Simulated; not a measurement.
# O8Tb2Bi4I2, PBE: a self-consistent calculation at fixed positions

Program: an electronic-structure code (development build), plane waves with its own PAW datasets. The cell is a slab in vacuum. It was generated, and needn't be a real material.

## Input

Lengths are in Å, energies in eV and positions fractional. Keys for the starting density, mixing and convergence are left out.

```yaml
crystal:
  lattice:
    - [3.771372, 0.0, 0.0]
    - [0.259569, -12.466681, 0.0]
    - [0.0, 0.0, 17.895355]
  atoms:
    - { symbol: O, position: [0.007733, 0.163513, 0.033947] }
    - { symbol: O, position: [0.007344, 0.342218, 0.17849] }
    - { symbol: O, position: [0.485831, 0.250618, 0.094087] }
    - { symbol: O, position: [0.531415, 0.455856, 0.257361] }
    - { symbol: O, position: [0.005805, 0.982269, 0.106446] }
    - { symbol: O, position: [0.007429, 0.175482, 0.271649] }
    - { symbol: O, position: [0.494565, 0.895949, 0.030433] }
    - { symbol: O, position: [0.476578, 0.08576, 0.18608] }
    - { symbol: Tb, position: [0.01587, 0.179451, 0.148172] }
    - { symbol: Tb, position: [0.96399, 0.347528, 0.299845] }
    - { symbol: Bi, position: [0.517647, 0.425085, 0.148103] }
    - { symbol: Bi, position: [0.475657, 0.616088, 0.295235] }
    - { symbol: Bi, position: [0.496262, 0.907212, 0.145145] }
    - { symbol: Bi, position: [0.525949, 0.122573, 0.319989] }
    - { symbol: I, position: [0.983653, 0.661977, 0.14698] }
    - { symbol: I, position: [0.94216, 0.873916, 0.319632] }
kpoints:
  mp_grid: { grid: [5, 2, 1], shift: [0.5, 0.5, 0.0] }
magnetization:
  spin_polarized: false
scf:
  occupations: { method: fermi_dirac }
  lower_state_search: "off"
hamiltonian:
  pseudopotentials: { kind: paw }
  xc: pbe
basis:
  ecutwfc: 420
```

## Result

- Free energy: -89021.7359 eV per cell, -5563.8585 eV per atom (its zero depends on the PAW datasets)
- Energy extrapolated to zero smearing: -89020.9137 eV per cell
- Valence electrons: 180
- k-points at the start of the run: 5
- Spin: not polarised

Electrons near each atom are the smooth valence density's integral over a sphere (radii in Å: O 0.95, Tb 1.40, Bi 1.40, I 1.40). The spheres may overlap, only waves up to 11 Å⁻¹ are summed, and the values aren't ionic charges.

| Atom | Electrons |
|---|---|
| O 1 | 5.30 |
| O 2 | 5.80 |
| O 3 | 5.49 |
| O 4 | 5.81 |
| O 5 | 5.50 |
| O 6 | 5.76 |
| O 7 | 5.36 |
| O 8 | 5.60 |
| Tb 9 | 17.32 |
| Tb 10 | 17.10 |
| Bi 11 | 12.93 |
| Bi 12 | 12.71 |
| Bi 13 | 12.87 |
| Bi 14 | 12.79 |
| I 15 | 15.06 |
| I 16 | 15.06 |

Long-wave Fourier components of the smooth valence density, as its integral over the cell times exp(-iG·r), in electrons:

| h k l | d, Å | Re | Im |
|---|---|---|---|
| 0 0 1 | 17.895 | 41.1 | -144 |
| 0 1 0 | 12.467 | 11.8 | -26.3 |
| 0 1 1 | 10.229 | -12.7 | -9.90 |
| 0 1 -1 | 10.229 | 30.6 | -5.64 |
| 0 0 2 | 8.948 | -66.2 | -40.2 |
| 0 1 2 | 7.269 | 5.16 | 8.36 |
| 0 1 -2 | 7.269 | 22.6 | 15.2 |
| 0 2 0 | 6.233 | -8.36 | 1.37 |
| 0 0 3 | 5.965 | -4.97 | 1.99 |
| 0 2 1 | 5.886 | -2.23 | 3.15 |
| 0 2 -1 | 5.886 | -3.47 | -8.39 |
| 0 1 3 | 5.381 | 12.2 | -13.9 |
| 0 1 -3 | 5.381 | 3.47 | 20.7 |
| 0 2 2 | 5.115 | -5.33 | 2.27 |

This state isn't known to be the ground state.
